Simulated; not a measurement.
# O6Tl6I, r2SCAN: a self-consistent calculation at fixed positions

Program: an electronic-structure code (development build), plane waves with its own PAW datasets. The cell is a known structure type with other elements put in, at an estimated volume. It was generated, and needn't be a real material.

## Input

Lengths are in Å, energies in eV and positions fractional. Keys for the starting density, mixing and convergence are left out.

```yaml
crystal:
  lattice:
    - [4.797582, 2.769889, 3.123946]
    - [-4.797582, 2.769889, 3.123946]
    - [0.0, -5.539768, 3.123946]
  atoms:
    - { symbol: O, position: [0.28648, 0.95303, 0.11821] }
    - { symbol: O, position: [0.11821, 0.28648, 0.95303] }
    - { symbol: O, position: [0.95303, 0.11821, 0.28648] }
    - { symbol: O, position: [0.71352, 0.04697, 0.88179] }
    - { symbol: O, position: [0.88179, 0.71352, 0.04697] }
    - { symbol: O, position: [0.04697, 0.88179, 0.71352] }
    - { symbol: Tl, position: [0.15165, 0.28572, 0.57163] }
    - { symbol: Tl, position: [0.57163, 0.15165, 0.28572] }
    - { symbol: Tl, position: [0.28572, 0.57163, 0.15165] }
    - { symbol: Tl, position: [0.84835, 0.71428, 0.42837] }
    - { symbol: Tl, position: [0.42837, 0.84835, 0.71428] }
    - { symbol: Tl, position: [0.71428, 0.42837, 0.84835] }
    - { symbol: I, position: [0.0, 0.0, 0.0] }
kpoints:
  mp_grid: { grid: [3, 3, 3], shift: [0.0, 0.0, 0.0] }
magnetization:
  spin_polarized: false
scf:
  occupations: { method: fermi_dirac }
  lower_state_search: "off"
hamiltonian:
  pseudopotentials: { kind: paw }
  xc: r2scan
basis:
  ecutwfc: 500
```

## Result

- Free energy: -79679.6180 eV per cell, -6129.2014 eV per atom (its zero depends on the PAW datasets)
- Energy extrapolated to zero smearing: -79679.5756 eV per cell
- Valence electrons: 131
- k-points at the start of the run: 6
- Spin: not polarised

Electrons near each atom are the smooth valence density's integral over a sphere (radii in Å: O 0.95, Tl 1.40, I 1.40). The spheres may overlap, only waves up to 11 Å⁻¹ are summed, and the values aren't ionic charges.

| Atom | Electrons |
|---|---|
| O 1 | 5.76 |
| O 2 | 5.76 |
| O 3 | 5.76 |
| O 4 | 5.76 |
| O 5 | 5.76 |
| O 6 | 5.76 |
| Tl 7 | 11.31 |
| Tl 8 | 11.31 |
| Tl 9 | 11.31 |
| Tl 10 | 11.31 |
| Tl 11 | 11.31 |
| Tl 12 | 11.31 |
| I 13 | 16.03 |

Long-wave Fourier components of the smooth valence density, as its integral over the cell times exp(-iG·r), in electrons:

| h k l | d, Å | Re | Im |
|---|---|---|---|
| 1 0 0 | 6.218 | 19.1 | 0.00 |
| 0 0 1 | 6.218 | 19.1 | 0.00 |
| 0 1 0 | 6.218 | 19.1 | 0.00 |
| 0 1 -1 | 4.798 | 10.1 | 0.00 |
| 1 0 -1 | 4.798 | 10.1 | 0.00 |
| 1 -1 0 | 4.798 | 10.1 | 0.00 |
| 0 1 1 | 4.082 | 5.42 | 0.00 |
| 1 0 1 | 4.082 | 5.42 | 0.00 |
| 1 1 0 | 4.082 | 5.42 | 0.00 |
| 1 -1 1 | 3.798 | 2.42 | 0.00 |
| 1 1 -1 | 3.798 | 2.42 | 0.00 |
| 1 -1 -1 | 3.798 | 2.42 | 0.00 |
| 1 1 1 | 3.124 | 35.7 | 0.00 |
| 2 0 0 | 3.109 | 1.28 | 0.00 |

This state isn't known to be the ground state.
